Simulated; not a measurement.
# V2H4, PBE: a self-consistent calculation at fixed positions

Program: an electronic-structure code (development build), plane waves with its own PAW datasets. The cell is strained, with displaced atoms. It was generated, and needn't be a real material.

## Input

Lengths are in Å, energies in eV and positions fractional. Keys for the starting density, mixing and convergence are left out.

```yaml
crystal:
  lattice:
    - [-2.127484, 0.004892, 2.132018]
    - [2.136373, -0.01678, 2.140907]
    - [-0.021672, 4.287304, -0.011889]
  atoms:
    - { symbol: V, position: [0.987083, 0.015754, 0.938542] }
    - { symbol: V, position: [0.406742, 0.561401, 0.507087] }
    - { symbol: H, position: [0.965289, 0.517548, 0.240937] }
    - { symbol: H, position: [0.507082, 0.054546, 0.747212] }
    - { symbol: H, position: [0.955012, 0.487402, 0.739903] }
    - { symbol: H, position: [0.485948, 0.001339, 0.305495] }
kpoints:
  mp_grid: { grid: [6, 6, 4], shift: [0.5, 0.5, 0.5] }
magnetization:
  spin_polarized: false
scf:
  occupations: { method: fermi_dirac }
  lower_state_search: "off"
hamiltonian:
  pseudopotentials: { kind: paw }
  xc: pbe
basis:
  ecutwfc: 420
```

## Result

- Free energy: -5888.6368 eV per cell, -981.4395 eV per atom (its zero depends on the PAW datasets)
- Energy extrapolated to zero smearing: -5888.5731 eV per cell
- Valence electrons: 30
- k-points at the start of the run: 72
- Spin: not polarised

Electrons near each atom are the smooth valence density's integral over a sphere (radii in Å: V 1.40, H 0.66). The spheres may overlap, only waves up to 11 Å⁻¹ are summed, and the values aren't ionic charges.

| Atom | Electrons |
|---|---|
| V 1 | 12.58 |
| V 2 | 12.72 |
| H 3 | 0.71 |
| H 4 | 0.80 |
| H 5 | 0.81 |
| H 6 | 0.74 |

Long-wave Fourier components of the smooth valence density, as its integral over the cell times exp(-iG·r), in electrons:

| h k l | d, Å | Re | Im |
|---|---|---|---|
| 0 0 1 | 4.287 | -1.07 | 4.42 |
| 0 1 0 | 3.024 | 0.56 | 2.16 |
| 1 0 0 | 3.012 | 1.34 | -3.72 |
| 0 1 -1 | 2.484 | 12.5 | -5.73 |
| 1 0 1 | 2.468 | 12.5 | 6.87 |
| 1 0 -1 | 2.461 | 12.7 | 2.08 |
| 0 1 1 | 2.458 | 13.2 | -0.94 |
| 0 0 2 | 2.143 | 8.67 | 3.98 |
| 1 1 0 | 2.136 | 10.3 | 1.03 |
| 1 -1 0 | 2.132 | 7.55 | 5.74 |
| 1 -1 1 | 1.917 | 1.51 | -1.45 |
| 1 1 -1 | 1.916 | 0.00 | -3.44 |
| 1 1 1 | 1.908 | -0.23 | 1.15 |
| 1 -1 -1 | 1.901 | 2.54 | -5.58 |

This state isn't known to be the ground state.
